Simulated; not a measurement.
# GdBi2O4I, r2SCAN: a self-consistent calculation at fixed positions

Program: an electronic-structure code (development build), plane waves with its own PAW datasets. The cell is disordered. It was generated, and needn't be a real material.

## Input

Lengths are in Å, energies in eV and positions fractional. Keys for the starting density, mixing and convergence are left out.

```yaml
crystal:
  lattice:
    - [5.815901, -0.021278, -1.672445]
    - [-0.69165, 5.287198, 0.889421]
    - [-0.269364, -0.120213, 5.289584]
  atoms:
    - { symbol: Gd, position: [0.164529, 0.54448, 0.796624] }
    - { symbol: Bi, position: [0.509263, 0.10873, 0.773464] }
    - { symbol: Bi, position: [0.676644, 0.740152, 0.321419] }
    - { symbol: O, position: [0.431785, 0.079063, 0.280301] }
    - { symbol: O, position: [0.201074, 0.770994, 0.26467] }
    - { symbol: O, position: [0.903072, 0.948405, 0.905632] }
    - { symbol: O, position: [0.684153, 0.317963, 0.19713] }
    - { symbol: I, position: [0.064186, 0.167169, 0.316871] }
kpoints:
  mp_grid: { grid: [3, 4, 4], shift: [0.0, 0.0, 0.0] }
magnetization:
  spin_polarized: false
scf:
  occupations: { method: cold, width: 0.256 }
hamiltonian:
  pseudopotentials: { kind: paw }
  xc: r2scan
basis:
  ecutwfc: 500
```

## Result

- Free energy: -43952.5767 eV per cell, -5494.0721 eV per atom (its zero depends on the PAW datasets)
- Energy extrapolated to zero smearing: -43952.6401 eV per cell
- Valence electrons: 89
- k-points at the start of the run: 26
- Spin: not polarised

Electrons near each atom are the smooth valence density's integral over a sphere (radii in Å: Gd 1.40, Bi 1.40, O 0.95, I 1.40). The spheres may overlap, only waves up to 11 Å⁻¹ are summed, and the values aren't ionic charges.

| Atom | Electrons |
|---|---|
| Gd 1 | 15.68 |
| Bi 2 | 12.69 |
| Bi 3 | 12.60 |
| O 4 | 5.42 |
| O 5 | 5.41 |
| O 6 | 5.43 |
| O 7 | 5.47 |
| I 8 | 15.04 |

Long-wave Fourier components of the smooth valence density, as its integral over the cell times exp(-iG·r), in electrons:

| h k l | d, Å | Re | Im |
|---|---|---|---|
| 1 0 0 | 5.673 | 2.38 | -6.17 |
| 0 1 0 | 5.299 | 9.91 | -4.12 |
| 0 0 1 | 4.986 | 0.07 | -10.6 |
| 1 0 -1 | 4.491 | -8.94 | 2.82 |
| 1 -1 0 | 4.156 | -4.53 | 5.82 |
| 0 1 1 | 3.826 | -2.56 | -8.96 |
| 1 -1 -1 | 3.811 | -4.81 | 17.7 |
| 1 1 0 | 3.640 | -8.82 | 6.97 |
| 0 1 -1 | 3.463 | -1.14 | 8.77 |
| 1 0 1 | 3.279 | 9.18 | -1.84 |
| 1 1 -1 | 3.138 | 34.8 | 18.8 |
| 2 0 -1 | 2.874 | 6.03 | -0.36 |
| 2 0 0 | 2.837 | 2.53 | -20.9 |
| 1 -1 1 | 2.802 | -8.89 | -15.8 |

This state isn't known to be the ground state.
